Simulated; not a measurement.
# MnGe11O24, r2SCAN +U: a self-consistent calculation at fixed positions

Program: an electronic-structure code (development build), plane waves with its own PAW datasets. The cell is a crystal's, with a point defect. It was generated, and needn't be a real material.

## Input

Lengths are in Å, energies in eV and positions fractional. Keys for the starting density, mixing and convergence are left out.

```yaml
crystal:
  lattice:
    - [4.37744657, 4.37744657, 0.0]
    - [-4.37744657, 4.37744657, 0.0]
    - [0.0, 0.0, 8.66734422]
  atoms:
    - { symbol: Mn, position: [0.0, 0.0, 0.0], spin: 3.0 }
    - { symbol: Ge, position: [0.0, 0.0, 0.333333333] }
    - { symbol: Ge, position: [0.0, 0.0, 0.666666667] }
    - { symbol: Ge, position: [0.5, 0.5, 0.0] }
    - { symbol: Ge, position: [0.5, 0.5, 0.333333333] }
    - { symbol: Ge, position: [0.5, 0.5, 0.666666667] }
    - { symbol: Ge, position: [0.5, 0.0, 0.166666667] }
    - { symbol: Ge, position: [0.5, 0.0, 0.5] }
    - { symbol: Ge, position: [0.5, 0.0, 0.833333333] }
    - { symbol: Ge, position: [0.0, 0.5, 0.166666667] }
    - { symbol: Ge, position: [0.0, 0.5, 0.5] }
    - { symbol: Ge, position: [0.0, 0.5, 0.833333333] }
    - { symbol: O, position: [0.316152828, 0.0, 0.0] }
    - { symbol: O, position: [0.304, 0.0, 0.333333333] }
    - { symbol: O, position: [0.304, 0.0, 0.666666667] }
    - { symbol: O, position: [0.804, 0.5, 0.0] }
    - { symbol: O, position: [0.804, 0.5, 0.333333333] }
    - { symbol: O, position: [0.804, 0.5, 0.666666667] }
    - { symbol: O, position: [0.683847172, 0.0, 0.0] }
    - { symbol: O, position: [0.696, 0.0, 0.333333333] }
    - { symbol: O, position: [0.696, 0.0, 0.666666667] }
    - { symbol: O, position: [0.196, 0.5, 0.0] }
    - { symbol: O, position: [0.196, 0.5, 0.333333333] }
    - { symbol: O, position: [0.196, 0.5, 0.666666667] }
    - { symbol: O, position: [0.5, 0.696, 0.166666667] }
    - { symbol: O, position: [0.5, 0.696, 0.5] }
    - { symbol: O, position: [0.5, 0.696, 0.833333333] }
    - { symbol: O, position: [0.0, 0.203816369, 0.173313239] }
    - { symbol: O, position: [0.0, 0.196, 0.5] }
    - { symbol: O, position: [0.0, 0.203816369, 0.826686761] }
    - { symbol: O, position: [0.5, 0.304, 0.166666667] }
    - { symbol: O, position: [0.5, 0.304, 0.5] }
    - { symbol: O, position: [0.5, 0.304, 0.833333333] }
    - { symbol: O, position: [0.0, 0.796183631, 0.173313239] }
    - { symbol: O, position: [0.0, 0.804, 0.5] }
    - { symbol: O, position: [0.0, 0.796183631, 0.826686761] }
kpoints:
  mp_grid: { grid: [3, 3, 2], shift: [0.5, 0.5, 0.0] }
magnetization:
  spin_polarized: true
scf:
  occupations: { method: fermi_dirac, width: 0.0654 }
hamiltonian:
  pseudopotentials: { kind: paw }
  xc: r2scan
  hubbard:
    projectors: all-electron-ortho-atomic
    sites: [{ species: Mn, l: d, u_eff: 4.82 }]
basis:
  ecutwfc: 500
```

## Result

- Free energy: -64882.1146 eV per cell, -1802.2810 eV per atom (its zero depends on the PAW datasets)
- Energy extrapolated to zero smearing: -64882.1143 eV per cell
- Valence electrons: 313
- k-points at the start of the run: 8
- Spin: collinear

Electrons near each atom are the smooth valence density's integral over a sphere (radii in Å: Mn 1.40, Ge 1.40, O 0.95). The spheres may overlap, only waves up to 11 Å⁻¹ are summed, and the values aren't ionic charges. The spin moments are the program's own, from other spheres that don't overlap.

| Atom | Electrons | Spin moment, μB |
|---|---|---|
| Mn 1 | 15.08 | 3.13 |
| Ge 2 | 14.53 | 0.00 |
| Ge 3 | 14.53 | 0.00 |
| Ge 4 | 14.48 | 0.00 |
| Ge 5 | 14.48 | 0.00 |
| Ge 6 | 14.48 | 0.00 |
| Ge 7 | 14.67 | 0.00 |
| Ge 8 | 14.48 | 0.00 |
| Ge 9 | 14.67 | 0.00 |
| Ge 10 | 14.67 | 0.00 |
| Ge 11 | 14.48 | 0.00 |
| Ge 12 | 14.67 | 0.00 |
| O 13 | 5.87 | -0.09 |
| O 14 | 5.87 | 0.00 |
| O 15 | 5.87 | 0.00 |
| O 16 | 5.87 | 0.00 |
| O 17 | 5.87 | -0.02 |
| O 18 | 5.87 | -0.02 |
| O 19 | 5.87 | -0.09 |
| O 20 | 5.87 | 0.00 |
| O 21 | 5.87 | 0.00 |
| O 22 | 5.87 | 0.00 |
| O 23 | 5.87 | -0.02 |
| O 24 | 5.87 | -0.02 |
| O 25 | 5.87 | 0.00 |
| O 26 | 5.87 | 0.00 |
| O 27 | 5.87 | 0.00 |
| O 28 | 5.85 | -0.08 |
| O 29 | 5.87 | -0.01 |
| O 30 | 5.85 | -0.08 |
| O 31 | 5.87 | 0.00 |
| O 32 | 5.87 | 0.00 |
| O 33 | 5.87 | 0.00 |
| O 34 | 5.85 | -0.08 |
| O 35 | 5.87 | -0.01 |
| O 36 | 5.85 | -0.08 |

Eigenvalues of the Hubbard occupation matrices (spin up; spin down):

- Mn 1 3d: 0.60 0.62 0.99 1.00 1.00; 0.04 0.08 0.08 0.23 0.24

Long-wave Fourier components of the smooth valence density, as its integral over the cell times exp(-iG·r), in electrons:

| h k l | d, Å | Re | Im |
|---|---|---|---|
| 0 0 1 | 8.667 | 0.10 | 0.00 |
| 0 1 0 | 6.191 | -0.14 | 0.00 |
| 1 0 0 | 6.191 | 0.12 | 0.00 |
| 0 1 1 | 5.038 | 0.14 | 0.00 |
| 0 1 -1 | 5.038 | 0.14 | 0.00 |
| 1 0 1 | 5.038 | -0.69 | 0.00 |
| 1 0 -1 | 5.038 | -0.69 | 0.00 |
| 1 1 0 | 4.377 | -0.88 | 0.00 |
| 1 -1 0 | 4.377 | -0.88 | 0.00 |
| 0 0 2 | 4.334 | -0.62 | 0.00 |
| 1 1 1 | 3.907 | -0.60 | 0.00 |
| 1 1 -1 | 3.907 | -0.60 | 0.00 |
| 1 -1 1 | 3.907 | -0.60 | 0.00 |
| 1 -1 -1 | 3.907 | -0.60 | 0.00 |

This state isn't known to be the ground state.
